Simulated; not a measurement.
# TlCs2F6Bi, PBE: a self-consistent calculation at fixed positions

Program: an electronic-structure code (development build), plane waves with its own PAW datasets. The cell is strained, with displaced atoms. It was generated, and needn't be a real material.

## Input

Lengths are in Å, energies in eV and positions fractional. Keys for the starting density, mixing and convergence are left out.

```yaml
crystal:
  lattice:
    - [0.052244, 5.029923, 5.063522]
    - [4.964282, 0.109934, 5.005832]
    - [5.078693, 5.086644, -0.004478]
  atoms:
    - { symbol: Tl, position: [0.490812, 0.537541, 0.472043] }
    - { symbol: Cs, position: [0.252716, 0.232176, 0.25938] }
    - { symbol: Cs, position: [0.779735, 0.732695, 0.740804] }
    - { symbol: F, position: [0.779001, 0.238438, 0.213499] }
    - { symbol: F, position: [0.233658, 0.770825, 0.19876] }
    - { symbol: F, position: [0.216698, 0.82967, 0.75538] }
    - { symbol: F, position: [0.789233, 0.206982, 0.785888] }
    - { symbol: F, position: [0.232858, 0.186278, 0.759046] }
    - { symbol: F, position: [0.811131, 0.708992, 0.228881] }
    - { symbol: Bi, position: [0.040932, 0.040608, 0.966758] }
kpoints:
  mp_grid: { grid: [3, 3, 3], shift: [0.5, 0.0, 0.5] }
magnetization:
  spin_polarized: false
scf:
  occupations: { method: fermi_dirac }
  lower_state_search: "off"
hamiltonian:
  pseudopotentials: { kind: paw }
  xc: pbe
basis:
  ecutwfc: 420
```

## Result

- Free energy: -40037.0913 eV per cell, -4003.7091 eV per atom (its zero depends on the PAW datasets)
- Energy extrapolated to zero smearing: -40037.0913 eV per cell
- Valence electrons: 88
- k-points at the start of the run: 14
- Spin: not polarised

Electrons near each atom are the smooth valence density's integral over a sphere (radii in Å: Tl 1.40, Cs 1.40, F 0.96, Bi 1.40). The spheres may overlap, only waves up to 11 Å⁻¹ are summed, and the values aren't ionic charges.

| Atom | Electrons |
|---|---|
| Tl 1 | 11.12 |
| Cs 2 | 6.67 |
| Cs 3 | 6.67 |
| F 4 | 6.67 |
| F 5 | 6.69 |
| F 6 | 6.70 |
| F 7 | 6.67 |
| F 8 | 6.93 |
| F 9 | 6.63 |
| Bi 10 | 13.49 |

Long-wave Fourier components of the smooth valence density, as its integral over the cell times exp(-iG·r), in electrons:

| h k l | d, Å | Re | Im |
|---|---|---|---|
| 0 0 1 | 5.854 | 7.22 | 0.81 |
| 1 1 1 | 5.848 | 9.62 | -2.82 |
| 1 0 0 | 5.766 | 10.3 | -4.08 |
| 0 1 0 | 5.678 | 8.52 | -0.72 |
| 1 1 0 | 5.036 | 22.0 | -12.2 |
| 1 0 1 | 5.001 | 23.7 | 3.37 |
| 0 1 1 | 4.993 | 23.1 | 5.22 |
| 1 1 2 | 3.594 | 15.2 | 2.73 |
| 1 0 -1 | 3.568 | 13.6 | -4.10 |
| 2 1 1 | 3.568 | 14.2 | -6.76 |
| 0 1 -1 | 3.530 | 12.8 | -13.5 |
| 1 2 1 | 3.524 | 15.6 | -7.10 |
| 1 -1 0 | 3.476 | 13.4 | -5.39 |
| 2 1 2 | 3.051 | -0.40 | -4.05 |

This state isn't known to be the ground state.
